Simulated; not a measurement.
# InHg, HSE06 with spin-orbit coupling: a self-consistent calculation at fixed positions

Program: an electronic-structure code (development build), plane waves with its own PAW datasets. The cell is strained, with displaced atoms. It was generated, and needn't be a real material.

## Input

Lengths are in Å, energies in eV and positions fractional. Keys for the starting density, mixing and convergence are left out.

```yaml
crystal:
  lattice:
    - [1.819257, 3.142997, 0.012668]
    - [-1.830657, 3.149579, 0.009383]
    - [0.007786, -2.082082, 4.384031]
  atoms:
    - { symbol: In, position: [0.404721, 0.563763, 0.476726] }
    - { symbol: Hg, position: [0.05171, 0.972091, 0.019253] }
kpoints:
  mp_grid: { grid: [4, 4, 3], shift: [0, 0, 0] }
magnetization:
  noncollinear: true
  spin_orbit: true
scf:
  occupations: { method: fermi_dirac, width: 0.0862 }
hamiltonian:
  pseudopotentials: { kind: paw_fr }
  xc: hse06
basis:
  ecutwfc: 420
```

## Result

The hybrid ran on the mesh above. Its free energy and density were then corrected to a 6×6×4 mesh, by adding the change that a PBE run showed between the two meshes.

- Free energy: -19431.6386 eV per cell, -9715.8193 eV per atom (its zero depends on the PAW datasets)
- Valence electrons: 33
- k-points at the start of the run: 26
- Spin: spinor wavefunctions, with every site's spin moment under 0.01 μB

Electrons near each atom are the smooth valence density's integral over a sphere (radii in Å: In 1.40, Hg 1.40). The spheres may overlap, only waves up to 11 Å⁻¹ are summed, and the values aren't ionic charges.

| Atom | Electrons |
|---|---|
| In 1 | 11.40 |
| Hg 2 | 18.64 |

Long-wave Fourier components of the smooth valence density, as its integral over the cell times exp(-iG·r), in electrons:

| h k l | d, Å | Re | Im |
|---|---|---|---|
| 0 0 1 | 4.391 | 6.07 | -3.33 |
| 0 1 0 | 3.076 | 5.47 | 5.24 |
| 1 0 0 | 3.069 | 5.71 | -8.42 |
| 1 1 -1 | 3.055 | 5.05 | -0.75 |
| 0 1 -1 | 2.849 | 17.5 | -0.23 |
| 1 1 0 | 2.847 | 18.8 | -0.38 |
| 1 0 -1 | 2.838 | 18.1 | 0.72 |
| 0 1 1 | 2.283 | 14.8 | -0.93 |
| 1 0 1 | 2.283 | 12.6 | -0.21 |
| 1 1 -2 | 2.267 | 14.8 | 0.34 |
| 0 0 2 | 2.196 | 13.7 | -0.59 |
| 1 1 1 | 2.027 | 3.03 | -3.77 |
| 0 1 -2 | 2.022 | 3.46 | 6.29 |
| 1 0 -2 | 2.017 | 3.21 | -2.05 |

This state isn't known to be the ground state.
